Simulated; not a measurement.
# I2Ge2O8H2, a composed functional: a self-consistent calculation at fixed positions

Program: an electronic-structure code (development build), plane waves with its own PAW datasets. The cell is a known structure type with other elements put in, at an estimated volume. It was generated, and needn't be a real material.

## Input

Lengths are in Å, energies in eV and positions fractional. Keys for the starting density, mixing and convergence are left out.

```yaml
crystal:
  lattice:
    - [4.760651, 0.0, 0.0]
    - [2.380325, -5.720477, 0.0]
    - [0.002138, 0.0, -6.444443]
  atoms:
    - { symbol: I, position: [0.77094, 0.38992, 0.6449] }
    - { symbol: I, position: [0.16086, 0.61008, 0.1449] }
    - { symbol: Ge, position: [0.4641, 0.0024, 0.8962] }
    - { symbol: Ge, position: [0.4665, 0.9976, 0.3962] }
    - { symbol: O, position: [0.7014, 0.1132, 0.6455] }
    - { symbol: O, position: [0.8146, 0.8868, 0.1455] }
    - { symbol: O, position: [0.0416, 0.3128, 0.4301] }
    - { symbol: O, position: [0.3544, 0.6872, 0.9301] }
    - { symbol: O, position: [0.5753, 0.3174, 0.4285] }
    - { symbol: O, position: [0.8927, 0.6826, 0.9285] }
    - { symbol: O, position: [0.2081, 0.1758, 0.1468] }
    - { symbol: O, position: [0.3839, 0.8242, 0.6468] }
    - { symbol: H, position: [0.035, 0.33, 0.14] }
    - { symbol: H, position: [0.365, 0.67, 0.64] }
kpoints:
  mp_grid: { grid: [4, 3, 3], shift: [0.0, 0.0, 0.0] }
magnetization:
  spin_polarized: false
scf:
  occupations: { method: fermi_dirac }
  lower_state_search: "off"
hamiltonian:
  pseudopotentials: { kind: paw }
  xc: { exchange: { slater: 0.12, b88: 0.88 }, correlation: vwn5 }
basis:
  ecutwfc: 420
```

## Result

- Free energy: -28385.3383 eV per cell, -2027.5242 eV per atom (its zero depends on the PAW datasets)
- Energy extrapolated to zero smearing: -28385.2328 eV per cell
- Valence electrons: 112
- k-points at the start of the run: 19
- Spin: not polarised

Electrons near each atom are the smooth valence density's integral over a sphere (radii in Å: I 1.40, Ge 1.40, O 0.95, H 0.66). The spheres may overlap, only waves up to 11 Å⁻¹ are summed, and the values aren't ionic charges.

| Atom | Electrons |
|---|---|
| I 1 | 16.05 |
| I 2 | 16.05 |
| Ge 3 | 12.82 |
| Ge 4 | 12.82 |
| O 5 | 5.76 |
| O 6 | 5.76 |
| O 7 | 5.77 |
| O 8 | 5.77 |
| O 9 | 5.79 |
| O 10 | 5.79 |
| O 11 | 5.86 |
| O 12 | 5.86 |
| H 13 | 1.02 |
| H 14 | 1.02 |

Long-wave Fourier components of the smooth valence density, as its integral over the cell times exp(-iG·r), in electrons:

| h k l | d, Å | Re | Im |
|---|---|---|---|
| 0 1 0 | 5.721 | 6.45 | 0.00 |
| 1 0 0 | 4.395 | -14.1 | -2.37 |
| 1 1 0 | 4.395 | -14.1 | -2.37 |
| 0 1 1 | 4.278 | 1.49 | 24.6 |
| 0 1 -1 | 4.278 | -1.49 | 24.6 |
| 1 0 1 | 3.632 | -7.75 | -26.0 |
| 1 1 1 | 3.632 | 7.75 | 26.0 |
| 1 0 -1 | 3.631 | 25.8 | -4.65 |
| 1 1 -1 | 3.631 | -25.8 | 4.65 |
| 0 0 2 | 3.222 | 6.43 | -5.66 |
| 1 2 0 | 2.976 | -36.8 | -2.07 |
| 1 -1 0 | 2.976 | -36.8 | -2.07 |
| 0 2 0 | 2.860 | 6.04 | 0.00 |
| 0 1 2 | 2.808 | 1.49 | 16.9 |

This state isn't known to be the ground state.
